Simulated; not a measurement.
# Pd8S8, r2SCAN: a self-consistent calculation at fixed positions

Program: an electronic-structure code (development build), plane waves with its own PAW datasets. The cell matches entry 9008963 of the Crystallography Open Database, at 1.007 times its volume per atom.

## Input

Lengths are in Å, energies in eV and positions fractional. Keys for the starting density, mixing and convergence are left out.

```yaml
crystal:
  lattice:
    - [6.44344421, 0.0, 0.0]
    - [0.0, 6.44344421, 0.0]
    - [0.0, 0.0, 6.62335589]
  atoms:
    - { symbol: Pd, position: [0.0, 0.0, 0.25] }
    - { symbol: Pd, position: [0.0, 0.0, 0.75] }
    - { symbol: Pd, position: [0.0, 0.5, 0.0] }
    - { symbol: Pd, position: [0.5, 0.0, 0.5] }
    - { symbol: Pd, position: [0.48, 0.25, 0.5] }
    - { symbol: Pd, position: [0.75, 0.48, 0.0] }
    - { symbol: Pd, position: [0.52, 0.75, 0.5] }
    - { symbol: Pd, position: [0.25, 0.52, 0.0] }
    - { symbol: S, position: [0.19, 0.32, 0.23] }
    - { symbol: S, position: [0.68, 0.19, 0.73] }
    - { symbol: S, position: [0.81, 0.68, 0.23] }
    - { symbol: S, position: [0.32, 0.81, 0.73] }
    - { symbol: S, position: [0.81, 0.68, 0.77] }
    - { symbol: S, position: [0.32, 0.81, 0.27] }
    - { symbol: S, position: [0.19, 0.32, 0.77] }
    - { symbol: S, position: [0.68, 0.19, 0.27] }
kpoints:
  mp_grid: { grid: [3, 3, 3], shift: [0.0, 0.0, 0.5] }
magnetization:
  spin_polarized: false
scf:
  occupations: { method: fermi_dirac }
  lower_state_search: "off"
hamiltonian:
  pseudopotentials: { kind: paw }
  xc: r2scan
basis:
  ecutwfc: 500
```

## Result

- Free energy: -63055.5940 eV per cell, -3940.9746 eV per atom (its zero depends on the PAW datasets)
- Energy extrapolated to zero smearing: -63055.3705 eV per cell
- Valence electrons: 192
- k-points at the start of the run: 6
- Spin: not polarised

Electrons near each atom are the smooth valence density's integral over a sphere (radii in Å: Pd 1.40, S 1.32). The spheres may overlap, only waves up to 11 Å⁻¹ are summed, and the values aren't ionic charges.

| Atom | Electrons |
|---|---|
| Pd 1 | 17.35 |
| Pd 2 | 17.35 |
| Pd 3 | 24.77 |
| Pd 4 | 24.77 |
| Pd 5 | 21.32 |
| Pd 6 | 21.32 |
| Pd 7 | 21.32 |
| Pd 8 | 21.32 |
| S 9 | 5.87 |
| S 10 | 5.87 |
| S 11 | 5.87 |
| S 12 | 5.87 |
| S 13 | 5.87 |
| S 14 | 5.87 |
| S 15 | 5.87 |
| S 16 | 5.87 |

Long-wave Fourier components of the smooth valence density, as its integral over the cell times exp(-iG·r), in electrons:

| h k l | d, Å | Re | Im |
|---|---|---|---|
| 0 1 0 | 6.443 | -0.66 | 0.00 |
| 1 0 0 | 6.443 | -0.66 | 0.00 |
| 0 1 1 | 4.619 | -59.8 | 0.00 |
| 0 1 -1 | 4.619 | -59.8 | 0.00 |
| 1 0 1 | 4.619 | 59.8 | 0.00 |
| 1 0 -1 | 4.619 | 59.8 | 0.00 |
| 1 1 0 | 4.556 | -5.24 | 0.00 |
| 1 -1 0 | 4.556 | -5.24 | 0.00 |
| 1 1 1 | 3.754 | 3.44 | 0.00 |
| 1 1 -1 | 3.754 | 3.44 | 0.00 |
| 1 -1 1 | 3.754 | -3.44 | 0.00 |
| 1 -1 -1 | 3.754 | -3.44 | 0.00 |
| 0 0 2 | 3.312 | 25.9 | 0.00 |
| 0 2 0 | 3.222 | 32.3 | 0.00 |

This state isn't known to be the ground state.
